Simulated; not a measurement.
# YRh2Ge2, r2SCAN: a self-consistent calculation at fixed positions

Program: an electronic-structure code (development build), plane waves with its own PAW datasets. The cell is a known structure type with other elements put in, at an estimated volume. It was generated, and needn't be a real material.

## Input

Lengths are in Å, energies in eV and positions fractional. Keys for the starting density, mixing and convergence are left out.

```yaml
crystal:
  lattice:
    - [0.0, 4.06786, 0.0]
    - [4.06786, 0.0, 0.0]
    - [2.03393, 2.03393, -5.070559]
  atoms:
    - { symbol: "Y", position: [0.0, 0.0, 0.0] }
    - { symbol: Rh, position: [0.75, 0.25, 0.5] }
    - { symbol: Rh, position: [0.25, 0.75, 0.5] }
    - { symbol: Ge, position: [0.375, 0.375, 0.25] }
    - { symbol: Ge, position: [0.625, 0.625, 0.75] }
kpoints:
  mp_grid: { grid: [5, 5, 4], shift: [0.0, 0.0, 0.0] }
magnetization:
  spin_polarized: false
scf:
  occupations: { method: gaussian, width: 0.0824 }
  lower_state_search: "off"
hamiltonian:
  pseudopotentials: { kind: paw }
  xc: r2scan
basis:
  ecutwfc: 500
```

## Result

- Free energy: -25300.7903 eV per cell, -5060.1581 eV per atom (its zero depends on the PAW datasets)
- Energy extrapolated to zero smearing: -25300.7861 eV per cell
- Valence electrons: 73
- k-points at the start of the run: 33
- Spin: not polarised

Electrons near each atom are the smooth valence density's integral over a sphere (radii in Å: Y 1.40, Rh 1.40, Ge 1.40). The spheres may overlap, only waves up to 11 Å⁻¹ are summed, and the values aren't ionic charges.

| Atom | Electrons |
|---|---|
| Y 1 | 8.86 |
| Rh 2 | 16.64 |
| Rh 3 | 16.64 |
| Ge 4 | 13.59 |
| Ge 5 | 13.59 |

Long-wave Fourier components of the smooth valence density, as its integral over the cell times exp(-iG·r), in electrons:

| h k l | d, Å | Re | Im |
|---|---|---|---|
| 0 0 1 | 5.071 | -20.6 | 0.00 |
| 0 1 0 | 3.775 | -8.81 | 0.00 |
| 0 1 1 | 3.775 | -8.81 | 0.00 |
| 1 0 0 | 3.775 | -8.81 | 0.00 |
| 1 0 1 | 3.775 | -8.81 | 0.00 |
| 1 1 1 | 2.876 | 3.05 | 0.00 |
| 1 -1 0 | 2.876 | 3.05 | 0.00 |
| 0 1 2 | 2.600 | 16.9 | 0.00 |
| 0 1 -1 | 2.600 | 16.9 | 0.00 |
| 1 0 2 | 2.600 | 16.9 | 0.00 |
| 1 0 -1 | 2.600 | 16.9 | 0.00 |
| 0 0 2 | 2.535 | 4.79 | 0.00 |
| 1 1 0 | 2.502 | 22.1 | 0.00 |
| 1 1 2 | 2.502 | 22.0 | 0.00 |

This state isn't known to be the ground state.
